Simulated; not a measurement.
# SnPr3, PBE: a self-consistent calculation at fixed positions

Program: an electronic-structure code (development build), plane waves with its own PAW datasets. The cell matches entry 1538089 of the Crystallography Open Database, at 1.035 times its volume per atom.

## Input

Lengths are in Å, energies in eV and positions fractional. Keys for the starting density, mixing and convergence are left out.

```yaml
crystal:
  lattice:
    - [5.04683511, 0.0, 0.0]
    - [0.0, 5.04683511, 0.0]
    - [0.0, 0.0, 5.04683511]
  atoms:
    - { symbol: Sn, position: [0.0, 0.0, 0.0] }
    - { symbol: Pr, position: [0.0, 0.5, 0.5], spin: 2.0 }
    - { symbol: Pr, position: [0.5, 0.0, 0.5], spin: 2.0 }
    - { symbol: Pr, position: [0.5, 0.5, 0.0], spin: 2.0 }
kpoints:
  mp_grid: { grid: [4, 4, 4], shift: [0.5, 0.5, 0.5] }
magnetization:
  spin_polarized: true
scf:
  occupations: { method: gaussian, width: 0.0228 }
hamiltonian:
  pseudopotentials: { kind: paw }
  xc: pbe
basis:
  ecutwfc: 420
```

## Result

- Free energy: -26829.5283 eV per cell, -6707.3821 eV per atom (its zero depends on the PAW datasets)
- Energy extrapolated to zero smearing: -26829.5256 eV per cell
- Valence electrons: 53
- k-points at the start of the run: 32 (the crystal's symmetry wasn't imposed)
- Spin: collinear
- Total spin moment of the cell: about 8.4 μB

Electrons near each atom are the smooth valence density's integral over a sphere (radii in Å: Sn 1.40, Pr 1.40). The spheres may overlap, only waves up to 11 Å⁻¹ are summed, and the values aren't ionic charges. The spin moments are the program's own, from other spheres that don't overlap.

| Atom | Electrons | Spin moment, μB |
|---|---|---|
| Sn 1 | 12.25 | -0.09 |
| Pr 2 | 10.49 | 2.57 |
| Pr 3 | 10.49 | 2.57 |
| Pr 4 | 10.49 | 2.57 |

Long-wave Fourier components of the smooth valence density, as its integral over the cell times exp(-iG·r), in electrons:

| h k l | d, Å | Re | Im |
|---|---|---|---|
| 0 0 1 | 5.047 | 1.98 | 0.00 |
| 0 1 0 | 5.047 | 1.97 | 0.00 |
| 1 0 0 | 5.047 | 1.97 | 0.00 |
| 0 1 1 | 3.569 | 2.51 | 0.00 |
| 0 1 -1 | 3.569 | 2.52 | 0.00 |
| 1 0 1 | 3.569 | 2.52 | 0.00 |
| 1 0 -1 | 3.569 | 2.51 | 0.00 |
| 1 1 0 | 3.569 | 2.51 | 0.00 |
| 1 -1 0 | 3.569 | 2.51 | 0.00 |
| 1 1 1 | 2.914 | 24.0 | 0.00 |
| 1 1 -1 | 2.914 | 24.0 | 0.00 |
| 1 -1 1 | 2.914 | 24.0 | 0.00 |
| 1 -1 -1 | 2.914 | 24.0 | 0.00 |
| 0 0 2 | 2.523 | 19.7 | 0.00 |

This state isn't known to be the ground state. An open f shell has many self-consistent states, and a run often ends in a higher one.
